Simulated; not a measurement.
# Cd2O8B4, r2SCAN: a self-consistent calculation at fixed positions

Program: an electronic-structure code (development build), plane waves with its own PAW datasets. The cell is a known structure type with other elements put in, at an estimated volume. It was generated, and needn't be a real material.

## Input

Lengths are in Å, energies in eV and positions fractional. Keys for the starting density, mixing and convergence are left out.

```yaml
crystal:
  lattice:
    - [5.876624, 0.0, 0.0]
    - [0.0, 5.297636, 0.0]
    - [-2.379559, 0.0, 5.379925]
  atoms:
    - { symbol: Cd, position: [0.0, 0.0, 0.0] }
    - { symbol: Cd, position: [0.5, 0.5, 0.5] }
    - { symbol: O, position: [0.8893, 0.2305, 0.2625] }
    - { symbol: O, position: [0.6107, 0.7305, 0.2375] }
    - { symbol: O, position: [0.1107, 0.7695, 0.7375] }
    - { symbol: O, position: [0.3893, 0.2695, 0.7625] }
    - { symbol: O, position: [0.8214, 0.1954, 0.6104] }
    - { symbol: O, position: [0.6786, 0.6954, 0.8896] }
    - { symbol: O, position: [0.1786, 0.8046, 0.3896] }
    - { symbol: O, position: [0.3214, 0.3046, 0.1104] }
    - { symbol: B, position: [0.9168, 0.1218, 0.4619] }
    - { symbol: B, position: [0.5832, 0.6218, 0.0381] }
    - { symbol: B, position: [0.0832, 0.8782, 0.5381] }
    - { symbol: B, position: [0.4168, 0.3782, 0.9619] }
kpoints:
  mp_grid: { grid: [4, 4, 4], shift: [0.0, 0.0, 0.0] }
magnetization:
  spin_polarized: false
scf:
  occupations: { method: methfessel_paxton, width: 0.0184 }
  lower_state_search: "off"
hamiltonian:
  pseudopotentials: { kind: paw }
  xc: r2scan
basis:
  ecutwfc: 500
```

## Result

- Free energy: -21708.0873 eV per cell, -1550.5777 eV per atom (its zero depends on the PAW datasets)
- Energy extrapolated to zero smearing: -21708.0873 eV per cell
- Valence electrons: 100
- k-points at the start of the run: 30
- Spin: not polarised

Electrons near each atom are the smooth valence density's integral over a sphere (radii in Å: Cd 1.40, O 0.95, B 1.15). The spheres may overlap, only waves up to 11 Å⁻¹ are summed, and the values aren't ionic charges.

| Atom | Electrons |
|---|---|
| Cd 1 | 18.55 |
| Cd 2 | 18.55 |
| O 3 | 5.87 |
| O 4 | 5.87 |
| O 5 | 5.87 |
| O 6 | 5.87 |
| O 7 | 5.88 |
| O 8 | 5.88 |
| O 9 | 5.88 |
| O 10 | 5.88 |
| B 11 | 5.65 |
| B 12 | 5.65 |
| B 13 | 5.65 |
| B 14 | 5.65 |

Long-wave Fourier components of the smooth valence density, as its integral over the cell times exp(-iG·r), in electrons:

| h k l | d, Å | Re | Im |
|---|---|---|---|
| 1 0 -1 | 4.927 | 15.8 | 0.00 |
| 0 1 1 | 3.775 | 20.3 | 0.00 |
| 0 1 -1 | 3.775 | 20.3 | 0.00 |
| 1 1 0 | 3.773 | 39.2 | 0.00 |
| 1 -1 0 | 3.773 | 39.2 | 0.00 |
| 1 1 -1 | 3.608 | -5.29 | 0.00 |
| 1 -1 -1 | 3.608 | 5.29 | 0.00 |
| 1 0 1 | 3.208 | 17.7 | 0.00 |
| 1 1 1 | 2.744 | -22.4 | 0.00 |
| 1 -1 1 | 2.744 | 22.4 | 0.00 |
| 0 0 2 | 2.690 | 15.1 | 0.00 |
| 2 0 0 | 2.687 | 19.9 | 0.00 |
| 0 2 0 | 2.649 | -3.70 | 0.00 |
| 1 1 -2 | 2.561 | 20.9 | 0.00 |

This state isn't known to be the ground state.
